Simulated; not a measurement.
# PtGa2, a composed functional: a self-consistent calculation at fixed positions

Program: an electronic-structure code (development build), plane waves with its own PAW datasets. The cell matches entry 9009033 of the Crystallography Open Database, at 0.985 times its volume per atom.

## Input

Lengths are in Å, energies in eV and positions fractional. Keys for the starting density, mixing and convergence are left out.

```yaml
crystal:
  lattice:
    - [0.0, 2.940587, 2.940587]
    - [2.940587, 0.0, 2.940587]
    - [2.940587, 2.940587, 0.0]
  atoms:
    - { symbol: Pt, position: [0.0, 0.0, 0.0] }
    - { symbol: Ga, position: [0.25, 0.25, 0.25] }
    - { symbol: Ga, position: [0.75, 0.75, 0.75] }
kpoints:
  mp_grid: { grid: [3, 3, 3], shift: [0, 0, 0] }
magnetization:
  spin_polarized: false
scf:
  occupations: { method: fermi_dirac, width: 0.0173 }
hamiltonian:
  pseudopotentials: { kind: paw }
  xc: { exchange: pbe, correlation: pbe, exx: { coeff: 0.054 } }
basis:
  ecutwfc: 420
```

## Result

The hybrid ran on the mesh above. Its free energy and density were then corrected to a 5×5×5 mesh, by adding the change that a PBE run showed between the two meshes.

- Free energy: -20090.7597 eV per cell, -6696.9199 eV per atom (its zero depends on the PAW datasets)
- Valence electrons: 44
- k-points at the start of the run: 4
- Spin: not polarised

Electrons near each atom are the smooth valence density's integral over a sphere (radii in Å: Pt 1.40, Ga 1.40). The spheres may overlap, only waves up to 11 Å⁻¹ are summed, and the values aren't ionic charges.

| Atom | Electrons |
|---|---|
| Pt 1 | 17.50 |
| Ga 2 | 12.26 |
| Ga 3 | 12.26 |

Long-wave Fourier components of the smooth valence density, as its integral over the cell times exp(-iG·r), in electrons:

| h k l | d, Å | Re | Im |
|---|---|---|---|
| 0 0 1 | 3.396 | 12.1 | 0.00 |
| 0 1 0 | 3.396 | 12.1 | 0.00 |
| 1 0 0 | 3.396 | 12.1 | 0.00 |
| 1 1 1 | 3.396 | 12.1 | 0.00 |
| 0 1 1 | 2.941 | -7.24 | 0.00 |
| 1 0 1 | 2.941 | -7.24 | 0.00 |
| 1 1 0 | 2.941 | -7.24 | 0.00 |
| 0 1 -1 | 2.079 | 21.0 | 0.00 |
| 1 0 -1 | 2.079 | 21.0 | 0.00 |
| 1 1 2 | 2.079 | 21.0 | 0.00 |
| 1 2 1 | 2.079 | 21.0 | 0.00 |
| 1 -1 0 | 2.079 | 21.0 | 0.00 |
| 2 1 1 | 2.079 | 21.0 | 0.00 |
| 1 1 -1 | 1.773 | 4.97 | 0.00 |

This state isn't known to be the ground state.
